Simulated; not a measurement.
# Rb3W, RPBE: a self-consistent calculation at fixed positions

Program: an electronic-structure code (development build), plane waves with its own PAW datasets. The cell is a known structure type with other elements put in, at an estimated volume. It was generated, and needn't be a real material.

## Input

Lengths are in Å, energies in eV and positions fractional. Keys for the starting density, mixing and convergence are left out.

```yaml
crystal:
  lattice:
    - [5.274663, 0.0, 0.0]
    - [0.0, 5.274663, 0.0]
    - [0.0, 0.0, 5.274663]
  atoms:
    - { symbol: Rb, position: [0.0, 0.5, 0.5] }
    - { symbol: Rb, position: [0.5, 0.0, 0.5] }
    - { symbol: Rb, position: [0.5, 0.5, 0.0] }
    - { symbol: W, position: [0.0, 0.0, 0.0] }
kpoints:
  mp_grid: { grid: [4, 4, 4], shift: [0.5, 0.5, 0.5] }
magnetization:
  spin_polarized: false
scf:
  occupations: { method: fermi_dirac }
  lower_state_search: "off"
hamiltonian:
  pseudopotentials: { kind: paw }
  xc: rpbe
basis:
  ecutwfc: 420
```

## Result

- Free energy: -20211.2916 eV per cell, -5052.8229 eV per atom (its zero depends on the PAW datasets)
- Energy extrapolated to zero smearing: -20211.0901 eV per cell
- Valence electrons: 41
- k-points at the start of the run: 4
- Spin: not polarised

Electrons near each atom are the smooth valence density's integral over a sphere (radii in Å: Rb 1.40, W 1.40). The spheres may overlap, only waves up to 11 Å⁻¹ are summed, and the values aren't ionic charges.

| Atom | Electrons |
|---|---|
| Rb 1 | 7.51 |
| Rb 2 | 7.51 |
| Rb 3 | 7.51 |
| W 4 | 12.04 |

Long-wave Fourier components of the smooth valence density, as its integral over the cell times exp(-iG·r), in electrons:

| h k l | d, Å | Re | Im |
|---|---|---|---|
| 0 0 1 | 5.275 | 4.69 | 0.00 |
| 0 1 0 | 5.275 | 4.69 | 0.00 |
| 1 0 0 | 5.275 | 4.69 | 0.00 |
| 0 1 1 | 3.730 | 3.70 | 0.00 |
| 0 1 -1 | 3.730 | 3.70 | 0.00 |
| 1 0 1 | 3.730 | 3.70 | 0.00 |
| 1 0 -1 | 3.730 | 3.70 | 0.00 |
| 1 1 0 | 3.730 | 3.70 | 0.00 |
| 1 -1 0 | 3.730 | 3.70 | 0.00 |
| 1 1 1 | 3.045 | 20.0 | 0.00 |
| 1 1 -1 | 3.045 | 20.0 | 0.00 |
| 1 -1 1 | 3.045 | 20.0 | 0.00 |
| 1 -1 -1 | 3.045 | 20.0 | 0.00 |
| 0 0 2 | 2.637 | 16.5 | 0.00 |

This state isn't known to be the ground state.
